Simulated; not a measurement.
# BiCdO6N3, a composed functional: a self-consistent calculation at fixed positions

Program: an electronic-structure code (development build), plane waves with its own PAW datasets. The cell is a crystal's, with a point defect. It was generated, and needn't be a real material.

## Input

Lengths are in Å, energies in eV and positions fractional. Keys for the starting density, mixing and convergence are left out.

```yaml
crystal:
  lattice:
    - [5.504296, -0.070532, -0.031563]
    - [-0.070532, 5.410262, -0.012904]
    - [-0.031563, -0.012904, 5.490963]
  atoms:
    - { symbol: Bi, position: [0.997745, 0.002453, 0.014116] }
    - { symbol: Cd, position: [0.49716, 0.494078, 0.497877] }
    - { symbol: O, position: [0.003403, 0.511386, 0.484731] }
    - { symbol: "N", position: [0.505719, 0.000332, 0.495267] }
    - { symbol: "N", position: [0.498954, 0.496091, 0.99314] }
    - { symbol: O, position: [0.986875, 0.236954, 0.499245] }
    - { symbol: O, position: [0.992805, 0.75994, 0.496738] }
    - { symbol: O, position: [0.504213, 0.002989, 0.234213] }
    - { symbol: O, position: [0.49341, 0.997609, 0.757998] }
    - { symbol: O, position: [0.249285, 0.500995, 0.002882] }
    - { symbol: "N", position: [0.755715, 0.49326, 0.996731] }
kpoints:
  mp_grid: { grid: [3, 4, 4], shift: [0.5, 0.0, 0.5] }
magnetization:
  spin_polarized: false
scf:
  occupations: { method: cold, width: 0.058 }
  lower_state_search: "off"
hamiltonian:
  pseudopotentials: { kind: paw }
  xc: { exchange: r2scan, correlation: pbesol }
basis:
  ecutwfc: 500
```

## Result

- Free energy: -25249.3104 eV per cell, -2295.3919 eV per atom (its zero depends on the PAW datasets)
- Energy extrapolated to zero smearing: -25249.3096 eV per cell
- Valence electrons: 86
- k-points at the start of the run: 24
- Spin: not polarised

Electrons near each atom are the smooth valence density's integral over a sphere (radii in Å: Bi 1.40, Cd 1.40, O 0.95, N 1.02). The spheres may overlap, only waves up to 11 Å⁻¹ are summed, and the values aren't ionic charges.

| Atom | Electrons |
|---|---|
| Bi 1 | 12.33 |
| Cd 2 | 18.37 |
| O 3 | 5.88 |
| N 4 | 4.96 |
| N 5 | 5.15 |
| O 6 | 5.46 |
| O 7 | 5.67 |
| O 8 | 5.56 |
| O 9 | 5.53 |
| O 10 | 5.62 |
| N 11 | 4.67 |

Long-wave Fourier components of the smooth valence density, as its integral over the cell times exp(-iG·r), in electrons:

| h k l | d, Å | Re | Im |
|---|---|---|---|
| 1 0 0 | 5.503 | -8.46 | -0.55 |
| 0 0 1 | 5.491 | -11.3 | -1.85 |
| 0 1 0 | 5.409 | -8.92 | -0.74 |
| 1 0 -1 | 3.909 | 9.60 | 0.01 |
| 1 -1 0 | 3.908 | 10.5 | 0.91 |
| 1 0 1 | 3.864 | 9.87 | -2.66 |
| 0 1 -1 | 3.863 | 13.7 | 0.28 |
| 0 1 1 | 3.844 | 13.5 | -0.50 |
| 1 1 0 | 3.808 | 11.1 | 2.66 |
| 1 -1 -1 | 3.191 | 3.43 | 1.75 |
| 1 -1 1 | 3.177 | 3.89 | 1.27 |
| 1 1 -1 | 3.146 | 2.88 | -0.04 |
| 1 1 1 | 3.113 | 4.27 | -0.47 |
| 2 0 0 | 2.751 | 38.4 | 1.49 |

This state isn't known to be the ground state.
